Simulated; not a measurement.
# PtCoF6, PBE: a self-consistent calculation at fixed positions

Program: an electronic-structure code (development build), plane waves with its own PAW datasets. The cell is disordered. It was generated, and needn't be a real material.

## Input

Lengths are in Å, energies in eV and positions fractional. Keys for the starting density, mixing and convergence are left out.

```yaml
crystal:
  lattice:
    - [4.652833, 0.752722, 0.344752]
    - [-0.215845, 4.403693, -0.344802]
    - [-0.392202, 0.415404, 4.943387]
  atoms:
    - { symbol: Pt, position: [0.229498, 0.915638, 0.322042] }
    - { symbol: Co, position: [0.495781, 0.536664, 0.843456] }
    - { symbol: F, position: [0.511354, 0.38185, 0.334363] }
    - { symbol: F, position: [0.10002, 0.18356, 0.871949] }
    - { symbol: F, position: [0.78593, 0.122992, 0.596348] }
    - { symbol: F, position: [0.087724, 0.43055, 0.545475] }
    - { symbol: F, position: [0.751161, 0.701206, 0.430488] }
    - { symbol: F, position: [0.991545, 0.775501, 0.789409] }
kpoints:
  mp_grid: { grid: [4, 4, 4], shift: [0.0, 0.0, 0.0] }
magnetization:
  spin_polarized: false
scf:
  occupations: { method: fermi_dirac, width: 0.13 }
  lower_state_search: "off"
hamiltonian:
  pseudopotentials: { kind: paw }
  xc: pbe
basis:
  ecutwfc: 420
```

## Result

- Free energy: -22478.2233 eV per cell, -2809.7779 eV per atom (its zero depends on the PAW datasets)
- Energy extrapolated to zero smearing: -22477.7140 eV per cell
- Valence electrons: 77
- k-points at the start of the run: 36
- Spin: not polarised

Electrons near each atom are the smooth valence density's integral over a sphere (radii in Å: Pt 1.40, Co 1.39, F 0.96). The spheres may overlap, only waves up to 11 Å⁻¹ are summed, and the values aren't ionic charges.

| Atom | Electrons |
|---|---|
| Pt 1 | 16.22 |
| Co 2 | 15.50 |
| F 3 | 6.52 |
| F 4 | 6.50 |
| F 5 | 6.50 |
| F 6 | 6.51 |
| F 7 | 6.51 |
| F 8 | 6.51 |

Long-wave Fourier components of the smooth valence density, as the integral over the cell of the density times exp(-iG·r), in electrons:

| h k l | d, Å | Re | Im |
|---|---|---|---|
| 0 0 1 | 4.976 | -12.5 | 7.14 |
| 1 0 0 | 4.700 | -0.80 | -8.30 |
| 0 1 0 | 4.398 | -6.09 | 5.45 |
| 1 0 1 | 3.429 | -13.9 | -0.86 |
| 1 0 -1 | 3.405 | 1.61 | -8.01 |
| 1 1 0 | 3.393 | 17.6 | -6.30 |
| 0 1 1 | 3.310 | -1.32 | -12.3 |
| 0 1 -1 | 3.281 | -7.35 | 11.2 |
| 1 -1 0 | 3.055 | 16.7 | -5.89 |
| 1 1 1 | 2.819 | 0.83 | 0.37 |
| 1 1 -1 | 2.788 | 13.1 | -6.85 |
| 1 -1 -1 | 2.605 | 24.3 | -7.86 |
| 1 -1 1 | 2.602 | -4.79 | 11.2 |
| 0 0 2 | 2.488 | -7.75 | 25.1 |

This state isn't known to be the ground state. Spin polarisation was switched off, and a magnetic state may lie much lower.
